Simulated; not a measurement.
# Ca4Cd2As4, r2SCAN: a self-consistent calculation at fixed positions

Program: an electronic-structure code (development build), plane waves with its own PAW datasets. The cell is disordered. It was generated, and needn't be a real material.

## Input

Lengths are in Å, energies in eV and positions fractional. Keys for the starting density, mixing and convergence are left out.

```yaml
crystal:
  lattice:
    - [6.353642, -0.189337, 0.636322]
    - [0.174103, 6.164818, 1.17745]
    - [0.428118, -0.434529, 6.560665]
  atoms:
    - { symbol: Ca, position: [0.05084, 0.849021, 0.28886] }
    - { symbol: Ca, position: [0.849644, 0.267332, 0.025773] }
    - { symbol: Ca, position: [0.508866, 0.949638, 0.43866] }
    - { symbol: Ca, position: [0.732332, 0.434568, 0.490495] }
    - { symbol: Cd, position: [0.409805, 0.399045, 0.896784] }
    - { symbol: Cd, position: [0.839398, 0.904395, 0.74236] }
    - { symbol: As, position: [0.630998, 0.676195, 0.102638] }
    - { symbol: As, position: [0.350329, 0.856556, 0.891168] }
    - { symbol: As, position: [0.173015, 0.391122, 0.281529] }
    - { symbol: As, position: [0.166048, 0.203889, 0.656351] }
kpoints:
  mp_grid: { grid: [3, 3, 3], shift: [0.5, 0.5, 0.0] }
magnetization:
  spin_polarized: false
scf:
  occupations: { method: fermi_dirac }
  lower_state_search: "off"
hamiltonian:
  pseudopotentials: { kind: paw }
  xc: r2scan
basis:
  ecutwfc: 500
```

## Result

- Free energy: -43284.7639 eV per cell, -4328.4764 eV per atom (its zero depends on the PAW datasets)
- Energy extrapolated to zero smearing: -43284.7035 eV per cell
- Valence electrons: 140
- k-points at the start of the run: 14
- Spin: not polarised

Electrons near each atom are the smooth valence density's integral over a sphere (radii in Å: Ca 1.40, Cd 1.40, As 1.40). The spheres may overlap, only waves up to 11 Å⁻¹ are summed, and the values aren't ionic charges.

| Atom | Electrons |
|---|---|
| Ca 1 | 8.43 |
| Ca 2 | 8.47 |
| Ca 3 | 8.47 |
| Ca 4 | 8.45 |
| Cd 5 | 18.76 |
| Cd 6 | 18.77 |
| As 7 | 14.10 |
| As 8 | 13.96 |
| As 9 | 14.07 |
| As 10 | 14.06 |

Long-wave Fourier components of the smooth valence density, as its integral over the cell times exp(-iG·r), in electrons:

| h k l | d, Å | Re | Im |
|---|---|---|---|
| 0 0 1 | 6.449 | 14.8 | 14.3 |
| 1 0 0 | 6.300 | -6.08 | -6.08 |
| 0 1 0 | 6.230 | 0.27 | -1.52 |
| 1 0 1 | 4.931 | -18.2 | -6.08 |
| 0 1 1 | 4.784 | -6.93 | 29.0 |
| 1 -1 0 | 4.438 | 32.4 | 15.8 |
| 1 1 0 | 4.422 | -7.78 | -4.50 |
| 0 1 -1 | 4.229 | -15.6 | -11.3 |
| 1 0 -1 | 4.175 | -18.7 | 2.82 |
| 1 1 1 | 4.050 | 6.56 | 6.59 |
| 1 -1 1 | 3.706 | 6.77 | 23.5 |
| 1 -1 -1 | 3.607 | 5.37 | -11.7 |
| 1 1 -1 | 3.344 | 24.7 | -7.76 |
| 0 0 2 | 3.224 | -8.78 | 12.3 |

This state isn't known to be the ground state.
